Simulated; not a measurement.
# Zr4Au8, PBE: a self-consistent calculation at fixed positions

Program: an electronic-structure code (development build), plane waves with its own PAW datasets. The cell is a known structure type with other elements put in, then strained and with its atoms displaced. It was generated, and needn't be a real material.

## Input

Lengths are in Å, energies in eV and positions fractional. Keys for the starting density, mixing and convergence are left out.

```yaml
crystal:
  lattice:
    - [8.782741, 0.168502, 0.124975]
    - [0.126951, 6.51031, 0.018234]
    - [0.051073, 0.009891, 3.555349]
  atoms:
    - { symbol: Zr, position: [0.832371, 0.226439, 0.314195] }
    - { symbol: Zr, position: [0.160823, 0.770597, 0.744932] }
    - { symbol: Zr, position: [0.364023, 0.269771, 0.758484] }
    - { symbol: Zr, position: [0.64469, 0.729258, 0.309402] }
    - { symbol: Au, position: [0.135076, 0.061405, 0.263196] }
    - { symbol: Au, position: [0.844362, 0.936896, 0.728121] }
    - { symbol: Au, position: [0.6442, 0.42719, 0.789022] }
    - { symbol: Au, position: [0.363369, 0.591375, 0.3089] }
    - { symbol: Au, position: [0.5572, 0.13464, 0.259105] }
    - { symbol: Au, position: [0.443969, 0.879486, 0.769146] }
    - { symbol: Au, position: [0.028887, 0.375214, 0.75417] }
    - { symbol: Au, position: [0.955204, 0.615246, 0.268937] }
kpoints:
  mp_grid: { grid: [2, 3, 5], shift: [0.0, 0.5, 0.5] }
magnetization:
  spin_polarized: false
scf:
  occupations: { method: fermi_dirac }
  lower_state_search: "off"
hamiltonian:
  pseudopotentials: { kind: paw }
  xc: pbe
basis:
  ecutwfc: 420
```

## Result

- Free energy: -121927.6297 eV per cell, -10160.6358 eV per atom (its zero depends on the PAW datasets)
- Energy extrapolated to zero smearing: -121927.5086 eV per cell
- Valence electrons: 200
- k-points at the start of the run: 16
- Spin: not polarised

Electrons near each atom are the smooth valence density's integral over a sphere (radii in Å: Zr 1.40, Au 1.40). The spheres may overlap, only waves up to 11 Å⁻¹ are summed, and the values aren't ionic charges.

| Atom | Electrons |
|---|---|
| Zr 1 | 10.62 |
| Zr 2 | 10.42 |
| Zr 3 | 10.37 |
| Zr 4 | 10.44 |
| Au 5 | 18.11 |
| Au 6 | 18.19 |
| Au 7 | 18.28 |
| Au 8 | 18.25 |
| Au 9 | 18.41 |
| Au 10 | 18.37 |
| Au 11 | 18.34 |
| Au 12 | 18.33 |

Long-wave Fourier components of the smooth valence density, as its integral over the cell times exp(-iG·r), in electrons:

| h k l | d, Å | Re | Im |
|---|---|---|---|
| 1 0 0 | 8.775 | -2.31 | 4.42 |
| 0 1 0 | 6.507 | 1.01 | 0.12 |
| 1 1 0 | 5.326 | 2.11 | -2.66 |
| 1 -1 0 | 5.133 | -12.0 | -0.33 |
| 2 0 0 | 4.388 | 24.8 | 1.64 |
| 2 1 0 | 3.705 | -22.8 | -4.94 |
| 2 -1 0 | 3.574 | 11.4 | 1.32 |
| 0 0 1 | 3.554 | -10.2 | 1.45 |
| 1 0 1 | 3.327 | -5.90 | -1.14 |
| 1 0 -1 | 3.262 | 0.89 | 0.62 |
| 0 2 0 | 3.253 | 6.34 | -1.45 |
| 0 1 1 | 3.126 | 1.32 | -4.04 |
| 0 1 -1 | 3.113 | -1.51 | -3.88 |
| 1 2 0 | 3.090 | -3.63 | 2.63 |

This state isn't known to be the ground state.
